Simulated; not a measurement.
# Cu2Y2Si2B, r2SCAN +U: a self-consistent calculation at fixed positions

Program: an electronic-structure code (development build), plane waves with its own PAW datasets. The cell is a crystal's, with a point defect. It was generated, and needn't be a real material.

## Input

Lengths are in Å, energies in eV and positions fractional. Keys for the starting density, mixing and convergence are left out.

```yaml
crystal:
  lattice:
    - [4.140788, 0.062084, 0.097812]
    - [-2.016627, 3.633143, 0.026309]
    - [0.17567, 0.155983, 7.51843]
  atoms:
    - { symbol: Cu, position: [0.314783, 0.632651, 0.220739] }
    - { symbol: Cu, position: [0.669555, 0.307033, 0.743127] }
    - { symbol: "Y", position: [0.029879, 0.021649, 0.99514] }
    - { symbol: "Y", position: [0.961274, 0.001542, 0.48238] }
    - { symbol: Si, position: [0.339231, 0.660094, 0.745765] }
    - { symbol: Si, position: [0.660009, 0.326032, 0.258436] }
    - { symbol: B, position: [0.332771, 0.686374, 0.971148] }
kpoints:
  mp_grid: { grid: [5, 5, 3], shift: [0.5, 0.5, 0.5] }
magnetization:
  spin_polarized: false
scf:
  occupations: { method: methfessel_paxton, width: 0.1094 }
  lower_state_search: "off"
hamiltonian:
  pseudopotentials: { kind: paw }
  xc: r2scan
  hubbard:
    projectors: all-electron-ortho-atomic
    sites: [{ species: Cu, l: d, u_eff: 3.02 }]
basis:
  ecutwfc: 500
```

## Result

- Free energy: -22417.1141 eV per cell, -3202.4449 eV per atom (its zero depends on the PAW datasets)
- Energy extrapolated to zero smearing: -22417.1138 eV per cell
- Valence electrons: 71
- k-points at the start of the run: 38
- Spin: not polarised

Electrons near each atom are the smooth valence density's integral over a sphere (radii in Å: Cu 1.40, Y 1.40, Si 1.40, B 1.15). The spheres may overlap, only waves up to 11 Å⁻¹ are summed, and the values aren't ionic charges.

| Atom | Electrons |
|---|---|
| Cu 1 | 19.22 |
| Cu 2 | 18.77 |
| Y 3 | 9.12 |
| Y 4 | 8.87 |
| Si 5 | 4.03 |
| Si 6 | 3.42 |
| B 7 | 3.36 |

Eigenvalues of the Hubbard occupation matrices (for one spin):

- Cu 1 3d: 0.94 0.96 0.97 0.98 0.98
- Cu 2 3d: 0.97 0.97 0.98 0.98 0.98

Long-wave Fourier components of the smooth valence density, as its integral over the cell times exp(-iG·r), in electrons:

| h k l | d, Å | Re | Im |
|---|---|---|---|
| 0 0 1 | 7.508 | 4.96 | -0.02 |
| 0 0 2 | 3.754 | -19.5 | -4.43 |
| 0 1 0 | 3.661 | -5.83 | -2.40 |
| 1 0 0 | 3.646 | -4.17 | -2.02 |
| 1 -1 0 | 3.558 | -7.00 | 5.15 |
| 1 0 1 | 3.360 | -25.7 | -9.36 |
| 0 1 1 | 3.344 | 20.5 | 7.62 |
| 1 -1 1 | 3.241 | 21.2 | -1.57 |
| 0 1 -1 | 3.240 | -24.7 | -0.49 |
| 1 0 -1 | 3.204 | 22.8 | -4.98 |
| 1 -1 -1 | 3.191 | -23.8 | 6.81 |
| 1 0 2 | 2.698 | 17.5 | 2.57 |
| 0 1 2 | 2.675 | 25.0 | 8.54 |
| 1 -1 2 | 2.609 | 25.5 | 4.01 |

This state isn't known to be the ground state.
